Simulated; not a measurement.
# C2Zr2, PBE0: a self-consistent calculation at fixed positions

Program: an electronic-structure code (development build), plane waves with its own PAW datasets. The cell is strained, with displaced atoms. It was generated, and needn't be a real material.

## Input

Lengths are in Å, energies in eV and positions fractional. Keys for the starting density, mixing and convergence are left out.

```yaml
crystal:
  lattice:
    - [-2.367011, -0.043093, 2.413697]
    - [2.313109, 0.012647, 2.359795]
    - [0.05574, 4.866637, -0.030446]
  atoms:
    - { symbol: C, position: [0.988987, 0.917818, 0.029007] }
    - { symbol: C, position: [0.565515, 0.474521, 0.539208] }
    - { symbol: Zr, position: [0.072563, 0.075851, 0.497917] }
    - { symbol: Zr, position: [0.403967, 0.412418, 0.984734] }
kpoints:
  mp_grid: { grid: [3, 4, 2], shift: [0, 0, 0] }
magnetization:
  spin_polarized: false
scf:
  occupations: { method: methfessel_paxton, width: 0.014 }
hamiltonian:
  pseudopotentials: { kind: paw }
  xc: pbe0
basis:
  ecutwfc: 420
```

## Result

The hybrid ran on the mesh above. Its free energy and density were then corrected to a 5×5×4 mesh, by adding the change that a PBE run showed between the two meshes.

- Free energy: -8875.0148 eV per cell, -2218.7537 eV per atom (its zero depends on the PAW datasets)
- Valence electrons: 32
- k-points at the start of the run: 14
- Spin: not polarised

Electrons near each atom are the smooth valence density's integral over a sphere (radii in Å: C 1.06, Zr 1.40). The spheres may overlap, only waves up to 11 Å⁻¹ are summed, and the values aren't ionic charges.

| Atom | Electrons |
|---|---|
| C 1 | 3.82 |
| C 2 | 3.86 |
| Zr 3 | 10.27 |
| Zr 4 | 10.28 |

Long-wave Fourier components of the smooth valence density, as its integral over the cell times exp(-iG·r), in electrons:

| h k l | d, Å | Re | Im |
|---|---|---|---|
| 0 0 1 | 4.865 | 0.02 | 0.95 |
| 1 0 0 | 3.379 | 0.71 | -5.47 |
| 0 1 0 | 3.304 | -0.07 | -5.55 |
| 1 0 -1 | 2.809 | -5.12 | 0.00 |
| 0 1 1 | 2.743 | -4.62 | -0.27 |
| 1 0 1 | 2.743 | -4.84 | -2.80 |
| 0 1 -1 | 2.723 | -5.63 | 2.51 |
| 0 0 2 | 2.433 | 12.2 | -0.64 |
| 1 1 0 | 2.386 | 7.54 | 1.02 |
| 1 -1 0 | 2.339 | 11.2 | -1.45 |
| 1 1 -1 | 2.153 | -0.69 | 6.96 |
| 1 1 1 | 2.132 | -1.02 | 7.30 |
| 1 -1 -1 | 2.127 | 0.00 | -0.10 |
| 1 -1 1 | 2.089 | 0.13 | 0.59 |

This state isn't known to be the ground state.
